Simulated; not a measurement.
# TiAs, PBE +U: a self-consistent calculation at fixed positions

Program: an electronic-structure code (development build), plane waves with its own PAW datasets. The cell is a known structure type with other elements put in, at an estimated volume. It was generated, and needn't be a real material.

## Input

Lengths are in Å, energies in eV and positions fractional. Keys for the starting density, mixing and convergence are left out.

```yaml
crystal:
  lattice:
    - [0.0, 2.57622373, 2.57622373]
    - [2.57622373, 0.0, 2.57622373]
    - [2.57622373, 2.57622373, 0.0]
  atoms:
    - { symbol: Ti, position: [0.0, 0.0, 0.0], spin: 1.0 }
    - { symbol: As, position: [0.5, 0.5, 0.5] }
kpoints:
  mp_grid: { grid: [6, 6, 6], shift: [0.0, 0.0, 0.0] }
magnetization:
  spin_polarized: true
scf:
  occupations: { method: fermi_dirac, width: 0.0176 }
hamiltonian:
  pseudopotentials: { kind: paw }
  xc: pbe
  hubbard:
    projectors: all-electron-ortho-atomic
    sites: [{ species: Ti, l: d, u_eff: 1.55 }]
basis:
  ecutwfc: 420
```

## Result

- Free energy: -7355.8451 eV per cell, -3677.9226 eV per atom (its zero depends on the PAW datasets)
- Energy extrapolated to zero smearing: -7355.8446 eV per cell
- Valence electrons: 27
- k-points at the start of the run: 16
- Spin: collinear
- Total spin moment of the cell: about 0.2 μB

Electrons near each atom are the smooth valence density's integral over a sphere (radii in Å: Ti 1.40, As 1.40). The spheres may overlap, only waves up to 11 Å⁻¹ are summed, and the values aren't ionic charges. The spin moments are the program's own, from other spheres that don't overlap.

| Atom | Electrons | Spin moment, μB |
|---|---|---|
| Ti 1 | 10.99 | 0.15 |
| As 2 | 14.43 | 0.00 |

Eigenvalues of the Hubbard occupation matrices (spin up; spin down):

- Ti 1 3d: 0.30 0.30 0.30 0.35 0.35; 0.23 0.23 0.23 0.35 0.35

Long-wave Fourier components of the smooth valence density, as the integral over the cell of the density times exp(-iG·r), in electrons:

| h k l | d, Å | Re | Im |
|---|---|---|---|
| 0 0 1 | 2.975 | -2.84 | 0.00 |
| 0 1 0 | 2.975 | -2.84 | 0.00 |
| 1 0 0 | 2.975 | -2.84 | 0.00 |
| 1 1 1 | 2.975 | -2.84 | 0.00 |
| 0 1 1 | 2.576 | 15.4 | 0.00 |
| 1 0 1 | 2.576 | 15.4 | 0.00 |
| 1 1 0 | 2.576 | 15.4 | 0.00 |
| 0 1 -1 | 1.822 | 10.7 | 0.00 |
| 1 0 -1 | 1.822 | 10.7 | 0.00 |
| 1 1 2 | 1.822 | 10.7 | 0.00 |
| 1 -1 0 | 1.822 | 10.7 | 0.00 |
| 1 2 1 | 1.822 | 10.7 | 0.00 |
| 2 1 1 | 1.822 | 10.7 | 0.00 |
| 0 1 2 | 1.554 | -2.03 | 0.00 |

This state isn't known to be the ground state.
